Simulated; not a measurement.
# Bi2O4LaBr, PBE: a self-consistent calculation at fixed positions

Program: an electronic-structure code (development build), plane waves with its own PAW datasets. The cell is a known structure type with other elements put in, at an estimated volume. It was generated, and needn't be a real material.

## Input

Lengths are in Å, energies in eV and positions fractional. Keys for the starting density, mixing and convergence are left out.

```yaml
crystal:
  lattice:
    - [3.946516, 0.0, 0.0]
    - [0.0, 3.946516, 0.0]
    - [0.0, 0.0, 9.333824]
  atoms:
    - { symbol: Bi, position: [0.5, 0.5, 0.7284] }
    - { symbol: Bi, position: [0.5, 0.5, 0.2716] }
    - { symbol: O, position: [0.5, 0.0, 0.847] }
    - { symbol: O, position: [0.0, 0.5, 0.847] }
    - { symbol: O, position: [0.5, 0.0, 0.153] }
    - { symbol: O, position: [0.0, 0.5, 0.153] }
    - { symbol: La, position: [0.0, 0.0, 0.0] }
    - { symbol: Br, position: [0.0, 0.0, 0.5] }
kpoints:
  mp_grid: { grid: [5, 5, 2], shift: [0.0, 0.0, 0.5] }
magnetization:
  spin_polarized: false
scf:
  occupations: { method: gaussian, width: 0.011 }
  lower_state_search: "off"
hamiltonian:
  pseudopotentials: { kind: paw }
  xc: pbe
basis:
  ecutwfc: 420
```

## Result

- Free energy: -36101.5679 eV per cell, -4512.6960 eV per atom (its zero depends on the PAW datasets)
- Energy extrapolated to zero smearing: -36101.5679 eV per cell
- Valence electrons: 72
- k-points at the start of the run: 6
- Spin: not polarised

Electrons near each atom are the smooth valence density's integral over a sphere (radii in Å: Bi 1.40, O 0.95, La 1.40, Br 1.40). The spheres may overlap, only waves up to 11 Å⁻¹ are summed, and the values aren't ionic charges.

| Atom | Electrons |
|---|---|
| Bi 1 | 12.68 |
| Bi 2 | 12.68 |
| O 3 | 5.69 |
| O 4 | 5.69 |
| O 5 | 5.69 |
| O 6 | 5.69 |
| La 7 | 8.36 |
| Br 8 | 6.06 |

Long-wave Fourier components of the smooth valence density, as its integral over the cell times exp(-iG·r), in electrons:

| h k l | d, Å | Re | Im |
|---|---|---|---|
| 0 0 1 | 9.334 | 13.0 | 0.00 |
| 0 0 2 | 4.667 | -16.8 | 0.00 |
| 0 1 0 | 3.946 | -9.44 | 0.00 |
| 1 0 0 | 3.946 | -9.44 | 0.00 |
| 0 1 1 | 3.635 | 4.20 | 0.00 |
| 0 1 -1 | 3.635 | 4.20 | 0.00 |
| 1 0 1 | 3.635 | 4.20 | 0.00 |
| 1 0 -1 | 3.635 | 4.20 | 0.00 |
| 0 0 3 | 3.111 | -10.2 | 0.00 |
| 0 1 2 | 3.014 | 22.2 | 0.00 |
| 0 1 -2 | 3.014 | 22.2 | 0.00 |
| 1 0 2 | 3.014 | 22.2 | 0.00 |
| 1 0 -2 | 3.014 | 22.2 | 0.00 |
| 1 1 0 | 2.791 | 3.25 | 0.00 |

This state isn't known to be the ground state.
